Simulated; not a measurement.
# Cu2Ir4S7Se, a composed functional: a self-consistent calculation at fixed positions

Program: an electronic-structure code (development build), plane waves with its own PAW datasets. The cell is a crystal's, with a point defect. It was generated, and needn't be a real material.

## Input

Lengths are in Å, energies in eV and positions fractional. Keys for the starting density, mixing and convergence are left out.

```yaml
crystal:
  lattice:
    - [0.094031, 4.774101, 4.776715]
    - [4.868171, -0.010931, 4.881677]
    - [4.819188, 4.83008, 0.038052]
  atoms:
    - { symbol: Cu, position: [0.002383, 0.0436, 0.962176] }
    - { symbol: Cu, position: [0.216502, 0.275354, 0.221864] }
    - { symbol: Ir, position: [0.6026, 0.614293, 0.658806] }
    - { symbol: Ir, position: [0.046865, 0.62549, 0.715345] }
    - { symbol: Ir, position: [0.629525, 0.574091, 0.14301] }
    - { symbol: Ir, position: [0.631757, 0.113246, 0.642521] }
    - { symbol: S, position: [0.384776, 0.351043, 0.409289] }
    - { symbol: S, position: [0.406075, 0.864999, 0.892694] }
    - { symbol: S, position: [0.357025, 0.430599, 0.864056] }
    - { symbol: S, position: [0.82988, 0.439942, 0.875106] }
    - { symbol: S, position: [0.856034, 0.425906, 0.337572] }
    - { symbol: S, position: [0.888398, 0.870185, 0.860786] }
    - { symbol: S, position: [0.325433, 0.865486, 0.414517] }
    - { symbol: Se, position: [0.877002, 0.840039, 0.414537] }
kpoints:
  mp_grid: { grid: [4, 3, 3], shift: [0.0, 0.0, 0.5] }
magnetization:
  spin_polarized: false
scf:
  occupations: { method: fermi_dirac }
  lower_state_search: "off"
hamiltonian:
  pseudopotentials: { kind: paw }
  xc:
    exchange: { pbe: { weight: 1.0, kappa: 0.813, mu: 0.1039 } }
    correlation: pbe
basis:
  ecutwfc: 420
```

## Result

- Free energy: -71706.0800 eV per cell, -5121.8629 eV per atom (its zero depends on the PAW datasets)
- Energy extrapolated to zero smearing: -71705.9766 eV per cell
- Valence electrons: 164
- k-points at the start of the run: 19
- Spin: not polarised

Electrons near each atom are the smooth valence density's integral over a sphere (radii in Å: Cu 1.40, Ir 1.40, S 1.32, Se 1.40). The spheres may overlap, only waves up to 11 Å⁻¹ are summed, and the values aren't ionic charges.

| Atom | Electrons |
|---|---|
| Cu 1 | 18.87 |
| Cu 2 | 19.39 |
| Ir 3 | 16.71 |
| Ir 4 | 17.28 |
| Ir 5 | 16.95 |
| Ir 6 | 16.31 |
| S 7 | 5.53 |
| S 8 | 5.72 |
| S 9 | 6.14 |
| S 10 | 7.06 |
| S 11 | 6.07 |
| S 12 | 6.30 |
| S 13 | 5.35 |
| Se 14 | 15.50 |

Long-wave Fourier components of the smooth valence density, as its integral over the cell times exp(-iG·r), in electrons:

| h k l | d, Å | Re | Im |
|---|---|---|---|
| 0 1 0 | 5.611 | -7.44 | 7.49 |
| 1 1 1 | 5.594 | -1.99 | -12.9 |
| 0 0 1 | 5.535 | -0.43 | 10.2 |
| 1 0 0 | 5.450 | 10.0 | 15.1 |
| 1 1 0 | 4.808 | -3.08 | 2.79 |
| 1 0 1 | 4.807 | -2.09 | -11.2 |
| 0 1 1 | 4.795 | -15.3 | -7.58 |
| 1 2 1 | 3.447 | 36.8 | -0.21 |
| 0 1 -1 | 3.424 | 19.4 | -14.2 |
| 1 1 2 | 3.411 | 18.7 | 5.05 |
| 1 -1 0 | 3.378 | 38.6 | -3.02 |
| 2 1 1 | 3.376 | 38.4 | 2.43 |
| 1 0 -1 | 3.346 | 26.0 | -9.02 |
| 1 2 0 | 2.932 | 16.9 | 26.8 |

This state isn't known to be the ground state.
